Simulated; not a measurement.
# Lu2Cl2O4H4, PBE with spin-orbit coupling: a self-consistent calculation at fixed positions

Program: an electronic-structure code (development build), plane waves with its own PAW datasets. The cell matches entry 4315699 of the Crystallography Open Database, at 1.025 times its volume per atom.

## Input

Lengths are in Å, energies in eV and positions fractional. Keys for the starting density, mixing and convergence are left out.

```yaml
crystal:
  lattice:
    - [6.23478, 0.0, 0.0]
    - [0.0, 3.542207, 0.0]
    - [-1.700225, 0.0, 6.382737]
  atoms:
    - { symbol: Lu, position: [0.27931, 0.25, 0.10637] }
    - { symbol: Lu, position: [0.72069, 0.75, 0.89363] }
    - { symbol: Cl, position: [0.2271, 0.75, 0.4222] }
    - { symbol: Cl, position: [0.7729, 0.25, 0.5778] }
    - { symbol: O, position: [0.1052, 0.75, 0.906] }
    - { symbol: O, position: [0.8948, 0.25, 0.094] }
    - { symbol: H, position: [0.131, 0.75, 0.7645] }
    - { symbol: H, position: [0.869, 0.25, 0.2355] }
    - { symbol: O, position: [0.5412, 0.75, 0.1582] }
    - { symbol: O, position: [0.4588, 0.25, 0.8418] }
    - { symbol: H, position: [0.6442, 0.75, 0.2996] }
    - { symbol: H, position: [0.3558, 0.25, 0.7004] }
kpoints:
  mp_grid: { grid: [3, 5, 3], shift: [0.5, 0.5, 0.5] }
magnetization:
  noncollinear: true
  spin_orbit: true
scf:
  occupations: { method: gaussian, width: 0.012 }
hamiltonian:
  pseudopotentials: { kind: paw_fr }
  xc: pbe
basis:
  ecutwfc: 420
```

## Result

- Free energy: -34005.8799 eV per cell, -2833.8233 eV per atom (its zero depends on the PAW datasets)
- Energy extrapolated to zero smearing: -34005.8799 eV per cell
- Valence electrons: 92
- k-points at the start of the run: 15
- Spin: spinor wavefunctions, with every site's spin moment under 0.01 μB

Electrons near each atom are the smooth valence density's integral over a sphere (radii in Å: Lu 1.40, Cl 1.28, O 0.95, H 0.66). The spheres may overlap, only waves up to 11 Å⁻¹ are summed, and the values aren't ionic charges.

| Atom | Electrons |
|---|---|
| Lu 1 | 22.86 |
| Lu 2 | 22.86 |
| Cl 3 | 6.25 |
| Cl 4 | 6.25 |
| O 5 | 5.88 |
| O 6 | 5.88 |
| H 7 | 0.99 |
| H 8 | 0.99 |
| O 9 | 5.87 |
| O 10 | 5.87 |
| H 11 | 1.00 |
| H 12 | 1.00 |

Long-wave Fourier components of the smooth valence density, as its integral over the cell times exp(-iG·r), in electrons:

| h k l | d, Å | Re | Im |
|---|---|---|---|
| 0 0 1 | 6.383 | 39.8 | 0.00 |
| 1 0 0 | 6.025 | -8.30 | 0.00 |
| 1 0 -1 | 5.083 | 17.0 | 0.00 |
| 1 0 1 | 3.908 | -25.8 | 0.00 |
| 0 0 2 | 3.191 | 10.5 | 0.00 |
| 1 0 -2 | 3.179 | 25.7 | 0.00 |
| 0 1 1 | 3.097 | -15.5 | 0.00 |
| 0 1 -1 | 3.097 | 15.5 | 0.00 |
| 1 1 0 | 3.054 | -23.7 | 0.00 |
| 1 -1 0 | 3.054 | 23.7 | 0.00 |
| 2 0 -1 | 3.043 | -21.0 | 0.00 |
| 2 0 0 | 3.012 | -29.1 | 0.00 |
| 1 1 -1 | 2.906 | -20.2 | 0.00 |
| 1 -1 -1 | 2.906 | 20.2 | 0.00 |

This state isn't known to be the ground state.
